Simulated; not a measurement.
# Sb4Te4Se2, r2SCAN: a self-consistent calculation at fixed positions

Program: an electronic-structure code (development build), plane waves with its own PAW datasets. The cell is strained, with displaced atoms. It was generated, and needn't be a real material.

## Input

Lengths are in Å, energies in eV and positions fractional. Keys for the starting density, mixing and convergence are left out.

```yaml
crystal:
  lattice:
    - [6.222998, 3.574769, 0.011191]
    - [-2.071596, 3.570029, 0.011064]
    - [-0.001217, -2.35028, 9.860803]
  atoms:
    - { symbol: Sb, position: [0.201779, 0.638731, 0.186783] }
    - { symbol: Sb, position: [0.686781, 0.112531, 0.174802] }
    - { symbol: Sb, position: [0.302839, 0.985527, 0.800601] }
    - { symbol: Sb, position: [0.829711, 0.493778, 0.838646] }
    - { symbol: Te, position: [0.390076, 0.193206, 0.36258] }
    - { symbol: Te, position: [0.903545, 0.746167, 0.369122] }
    - { symbol: Te, position: [0.07314, 0.326212, 0.643743] }
    - { symbol: Te, position: [0.638588, 0.737796, 0.670092] }
    - { symbol: Se, position: [0.984945, 0.950503, 0.016631] }
    - { symbol: Se, position: [0.464038, 0.502739, 0.987538] }
kpoints:
  mp_grid: { grid: [3, 5, 2], shift: [0.5, 0.5, 0.0] }
magnetization:
  spin_polarized: false
scf:
  occupations: { method: fermi_dirac, width: 0.0194 }
  lower_state_search: "off"
hamiltonian:
  pseudopotentials: { kind: paw }
  xc: r2scan
basis:
  ecutwfc: 500
```

## Result

- Free energy: -64931.5711 eV per cell, -6493.1571 eV per atom (its zero depends on the PAW datasets)
- Energy extrapolated to zero smearing: -64931.5711 eV per cell
- Valence electrons: 156
- k-points at the start of the run: 16
- Spin: not polarised

Electrons near each atom are the smooth valence density's integral over a sphere (radii in Å: Sb 1.40, Te 1.40, Se 1.40). The spheres may overlap, only waves up to 11 Å⁻¹ are summed, and the values aren't ionic charges.

| Atom | Electrons |
|---|---|
| Sb 1 | 12.99 |
| Sb 2 | 12.88 |
| Sb 3 | 12.97 |
| Sb 4 | 13.28 |
| Te 5 | 14.09 |
| Te 6 | 14.03 |
| Te 7 | 14.15 |
| Te 8 | 14.25 |
| Se 9 | 15.15 |
| Se 10 | 15.00 |

Long-wave Fourier components of the smooth valence density, as the integral over the cell of the density times exp(-iG·r), in electrons:

| h k l | d, Å | Re | Im |
|---|---|---|---|
| 0 0 1 | 9.868 | 17.6 | 1.95 |
| 1 0 0 | 7.127 | 5.48 | 0.42 |
| 1 0 -1 | 6.129 | 1.04 | -1.23 |
| 1 0 1 | 5.481 | -6.30 | 1.10 |
| 0 0 2 | 4.934 | -16.0 | 1.15 |
| 1 0 -2 | 4.300 | 0.98 | 5.02 |
| 0 1 0 | 4.044 | -1.90 | 7.87 |
| 0 1 -1 | 4.036 | -0.04 | 14.1 |
| 1 0 2 | 3.851 | 5.13 | -3.13 |
| 2 0 0 | 3.564 | 4.51 | 10.7 |
| 1 -1 0 | 3.560 | 13.8 | -11.0 |
| 1 1 -1 | 3.543 | -12.8 | 20.6 |
| 0 1 1 | 3.505 | -1.21 | -5.27 |
| 0 1 -2 | 3.488 | -2.90 | -1.14 |

This state isn't known to be the ground state.
